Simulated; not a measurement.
# Ni6O8, a composed functional +U: a self-consistent calculation at fixed positions

Program: an electronic-structure code (development build), plane waves with its own PAW datasets. The cell is a known structure type with other elements put in, then strained and with its atoms displaced. It was generated, and needn't be a real material.

## Input

Lengths are in Å, energies in eV and positions fractional. Keys for the starting density, mixing and convergence are left out.

```yaml
crystal:
  lattice:
    - [-0.038358, 4.116733, 4.169614]
    - [4.206088, -0.021713, 4.15297]
    - [4.196382, 4.090382, -0.012007]
  atoms:
    - { symbol: Ni, position: [0.032582, 0.949383, 0.031233] }
    - { symbol: Ni, position: [0.229617, 0.283609, 0.239655] }
    - { symbol: Ni, position: [0.678489, 0.618888, 0.586428] }
    - { symbol: Ni, position: [0.114594, 0.601666, 0.636462] }
    - { symbol: Ni, position: [0.594537, 0.639589, 0.132813] }
    - { symbol: Ni, position: [0.619959, 0.109471, 0.649339] }
    - { symbol: O, position: [0.38028, 0.355413, 0.410473] }
    - { symbol: O, position: [0.393646, 0.83653, 0.873594] }
    - { symbol: O, position: [0.387976, 0.337612, 0.889212] }
    - { symbol: O, position: [0.846821, 0.338063, 0.911006] }
    - { symbol: O, position: [0.83215, 0.402496, 0.386688] }
    - { symbol: O, position: [0.852627, 0.868517, 0.86713] }
    - { symbol: O, position: [0.366766, 0.800437, 0.388783] }
    - { symbol: O, position: [0.900216, 0.864445, 0.357438] }
kpoints:
  mp_grid: { grid: [4, 4, 4], shift: [0.5, 0.5, 0.0] }
magnetization:
  spin_polarized: false
scf:
  occupations: { method: fermi_dirac, width: 0.0161 }
  lower_state_search: "off"
hamiltonian:
  pseudopotentials: { kind: paw }
  xc: { exchange: b88, correlation: lyp }
  hubbard:
    projectors: all-electron-ortho-atomic
    sites:
      - { species: Ni, l: d, u_eff: 1.02 }
      - { species: O, l: p, u_eff: 2.62 }
basis:
  ecutwfc: 420
```

## Result

- Free energy: -39621.1280 eV per cell, -2830.0806 eV per atom (its zero depends on the PAW datasets)
- Energy extrapolated to zero smearing: -39621.1229 eV per cell
- Valence electrons: 156
- k-points at the start of the run: 32
- Spin: not polarised

Electrons near each atom are the smooth valence density's integral over a sphere (radii in Å: Ni 1.38, O 0.95). The spheres may overlap, only waves up to 11 Å⁻¹ are summed, and the values aren't ionic charges.

| Atom | Electrons |
|---|---|
| Ni 1 | 19.17 |
| Ni 2 | 18.15 |
| Ni 3 | 18.03 |
| Ni 4 | 17.84 |
| Ni 5 | 18.23 |
| Ni 6 | 17.96 |
| O 7 | 5.66 |
| O 8 | 5.71 |
| O 9 | 5.66 |
| O 10 | 5.58 |
| O 11 | 5.70 |
| O 12 | 5.65 |
| O 13 | 5.66 |
| O 14 | 5.85 |

Eigenvalues of the Hubbard occupation matrices (for one spin):

- Ni 1 3d: 0.68 0.75 0.83 0.93 0.96
- Ni 2 3d: 0.72 0.74 0.87 0.93 0.96
- Ni 3 3d: 0.55 0.70 0.97 0.98 0.98
- Ni 4 3d: 0.56 0.66 0.98 0.99 0.99
- Ni 5 3d: 0.55 0.63 0.98 0.99 0.99
- Ni 6 3d: 0.54 0.67 0.98 0.98 0.98
- O 7 2p: 0.82 0.83 0.84
- O 8 2p: 0.81 0.82 0.87
- O 9 2p: 0.77 0.83 0.87
- O 10 2p: 0.76 0.85 0.88
- O 11 2p: 0.81 0.83 0.85
- O 12 2p: 0.81 0.84 0.84
- O 13 2p: 0.77 0.81 0.89
- O 14 2p: 0.78 0.83 0.87

Long-wave Fourier components of the smooth valence density, as its integral over the cell times exp(-iG·r), in electrons:

| h k l | d, Å | Re | Im |
|---|---|---|---|
| 1 0 0 | 4.842 | -4.65 | 6.61 |
| 0 1 0 | 4.817 | -12.2 | 12.9 |
| 0 0 1 | 4.802 | -6.02 | 2.39 |
| 1 1 1 | 4.784 | -5.42 | -12.5 |
| 0 1 1 | 4.220 | 12.0 | 4.58 |
| 1 1 0 | 4.167 | -4.08 | 4.24 |
| 1 0 1 | 4.114 | -6.16 | -8.81 |
| 1 0 -1 | 2.975 | 24.8 | -5.36 |
| 1 -1 0 | 2.963 | 23.4 | -2.34 |
| 1 2 1 | 2.955 | 26.9 | -1.27 |
| 2 1 1 | 2.929 | 26.5 | 4.04 |
| 1 1 2 | 2.929 | 26.2 | -5.40 |
| 0 1 -1 | 2.926 | 25.1 | -3.10 |
| 1 -1 -1 | 2.549 | 19.4 | 36.6 |

This state isn't known to be the ground state.
